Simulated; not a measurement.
# Pr4Ge6Li4, PBE: a self-consistent calculation at fixed positions

Program: an electronic-structure code (development build), plane waves with its own PAW datasets. The cell matches entry 4328552 of the Crystallography Open Database, at 0.977 times its volume per atom.

## Input

Lengths are in Å, energies in eV and positions fractional. Keys for the starting density, mixing and convergence are left out.

```yaml
crystal:
  lattice:
    - [4.408561, 0.0, 0.0]
    - [2.204281, -9.288519, 0.0]
    - [0.0, 0.0, -6.85742]
  atoms:
    - { symbol: Pr, position: [0.44822, 0.10356, 0.75] }
    - { symbol: Pr, position: [0.55178, 0.89644, 0.25] }
    - { symbol: Pr, position: [0.65869, 0.68262, 0.75] }
    - { symbol: Pr, position: [0.34131, 0.31738, 0.25] }
    - { symbol: Ge, position: [0.06135, 0.8773, 0.93162] }
    - { symbol: Ge, position: [0.93865, 0.1227, 0.43162] }
    - { symbol: Ge, position: [0.93865, 0.1227, 0.06838] }
    - { symbol: Ge, position: [0.06135, 0.8773, 0.56838] }
    - { symbol: Ge, position: [0.28014, 0.43972, 0.75] }
    - { symbol: Ge, position: [0.71986, 0.56028, 0.25] }
    - { symbol: Li, position: [0.1904, 0.6192, 0.438] }
    - { symbol: Li, position: [0.8096, 0.3808, 0.938] }
    - { symbol: Li, position: [0.8096, 0.3808, 0.562] }
    - { symbol: Li, position: [0.1904, 0.6192, 0.062] }
kpoints:
  mp_grid: { grid: [4, 2, 3], shift: [0.0, 0.0, 0.0] }
magnetization:
  spin_polarized: false
scf:
  occupations: { method: fermi_dirac }
  lower_state_search: "off"
hamiltonian:
  pseudopotentials: { kind: paw }
  xc: pbe
basis:
  ecutwfc: 420
```

## Result

- Free energy: -54334.2074 eV per cell, -3881.0148 eV per atom (its zero depends on the PAW datasets)
- Energy extrapolated to zero smearing: -54333.3080 eV per cell
- Valence electrons: 148
- k-points at the start of the run: 12
- Spin: not polarised

Electrons near each atom are the smooth valence density's integral over a sphere (radii in Å: Pr 1.40, Ge 1.40, Li 1.40). The spheres may overlap, only waves up to 11 Å⁻¹ are summed, and the values aren't ionic charges.

| Atom | Electrons |
|---|---|
| Pr 1 | 10.44 |
| Pr 2 | 10.44 |
| Pr 3 | 10.44 |
| Pr 4 | 10.44 |
| Ge 5 | 13.13 |
| Ge 6 | 13.13 |
| Ge 7 | 13.13 |
| Ge 8 | 13.13 |
| Ge 9 | 12.99 |
| Ge 10 | 12.99 |
| Li 11 | 2.99 |
| Li 12 | 2.99 |
| Li 13 | 2.99 |
| Li 14 | 2.99 |

Long-wave Fourier components of the smooth valence density, as its integral over the cell times exp(-iG·r), in electrons:

| h k l | d, Å | Re | Im |
|---|---|---|---|
| 0 1 0 | 9.289 | 14.3 | 0.00 |
| 0 1 1 | 5.517 | -8.56 | 0.00 |
| 0 1 -1 | 5.517 | 8.56 | 0.00 |
| 0 2 0 | 4.644 | 12.2 | 0.00 |
| 1 0 0 | 4.289 | 16.7 | 0.00 |
| 1 1 0 | 4.289 | 16.7 | 0.00 |
| 0 2 1 | 3.845 | -11.2 | 0.00 |
| 0 2 -1 | 3.845 | 11.2 | 0.00 |
| 1 1 1 | 3.637 | -17.6 | 0.00 |
| 1 1 -1 | 3.637 | 17.6 | 0.00 |
| 1 0 1 | 3.637 | 17.6 | 0.00 |
| 1 0 -1 | 3.637 | -17.6 | 0.00 |
| 1 2 0 | 3.591 | 26.9 | 0.00 |
| 1 -1 0 | 3.591 | 26.9 | 0.00 |

This state isn't known to be the ground state.
